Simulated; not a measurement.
# AuC4N4, BLYP: a self-consistent calculation at fixed positions

Program: an electronic-structure code (development build), plane waves with its own PAW datasets. The system is an isolated atom, molecule or cluster in a periodic box.

## Input

Lengths are in Å, energies in eV and positions fractional. Keys for the starting density, mixing and convergence are left out.

```yaml
crystal:
  lattice:
    - [15.429116, 0.0, 0.0]
    - [0.0, 15.115067, 0.0]
    - [0.0, 0.0, 14.889656]
  atoms:
    - { symbol: Au, position: [0.511581207, 0.446864272, 0.447562563] }
    - { symbol: C, position: [0.403964265, 0.406971884, 0.412277607] }
    - { symbol: "N", position: [0.33508085, 0.373155233, 0.395417251] }
    - { symbol: C, position: [0.533197335, 0.439477559, 0.575745513] }
    - { symbol: "N", position: [0.545288037, 0.43180377, 0.652778997] }
    - { symbol: C, position: [0.524138618, 0.577527876, 0.410532731] }
    - { symbol: "N", position: [0.529921911, 0.657957095, 0.38187812] }
    - { symbol: C, position: [0.614988677, 0.385608046, 0.38981625] }
    - { symbol: "N", position: [0.66491915, 0.342042905, 0.347221003] }
kpoints:
  mp_grid: { grid: [1, 1, 1], shift: [0.0, 0.0, 0.0] }
magnetization:
  spin_polarized: false
scf:
  occupations: { method: fermi_dirac, width: 0.07 }
  lower_state_search: "off"
hamiltonian:
  pseudopotentials: { kind: paw }
  xc: blyp
total_charge: -1
basis:
  ecutwfc: 420
```

## Result

- Free energy: -15719.3555 eV per cell, -1746.5951 eV per atom (its zero depends on the PAW datasets)
- Energy extrapolated to zero smearing: -15719.2536 eV per cell
- Valence electrons: 56
- k-points at the start of the run: 1
- Spin: not polarised

Electrons near each atom are the smooth valence density's integral over a sphere (radii in Å: Au 1.40, C 1.06, N 1.02). The spheres may overlap, only waves up to 11 Å⁻¹ are summed, and the values aren't ionic charges.

| Atom | Electrons |
|---|---|
| Au 1 | 18.49 |
| C 2 | 4.69 |
| N 3 | 5.10 |
| C 4 | 4.70 |
| N 5 | 5.20 |
| C 6 | 4.15 |
| N 7 | 4.89 |
| C 8 | 4.52 |
| N 9 | 5.13 |

Long-wave Fourier components of the smooth valence density, as its integral over the cell times exp(-iG·r), in electrons:

| h k l | d, Å | Re | Im |
|---|---|---|---|
| 1 0 0 | 15.429 | -47.5 | 5.55 |
| 0 1 0 | 15.115 | -44.6 | -16.2 |
| 0 0 1 | 14.890 | -44.3 | -17.4 |
| 1 1 0 | 10.797 | 40.1 | 7.21 |
| 1 -1 0 | 10.797 | 37.6 | -14.7 |
| 1 0 1 | 10.714 | 39.5 | 9.54 |
| 1 0 -1 | 10.714 | 37.0 | -15.7 |
| 0 1 1 | 10.607 | 31.9 | 24.0 |
| 0 1 -1 | 10.607 | 40.1 | 0.76 |
| 1 1 1 | 8.741 | -31.0 | -15.6 |
| 1 1 -1 | 8.741 | -32.7 | 2.40 |
| 1 -1 1 | 8.741 | -32.5 | 2.68 |
| 1 -1 -1 | 8.741 | -31.0 | 19.2 |
| 2 0 0 | 7.715 | 29.5 | -9.76 |

This state isn't known to be the ground state.
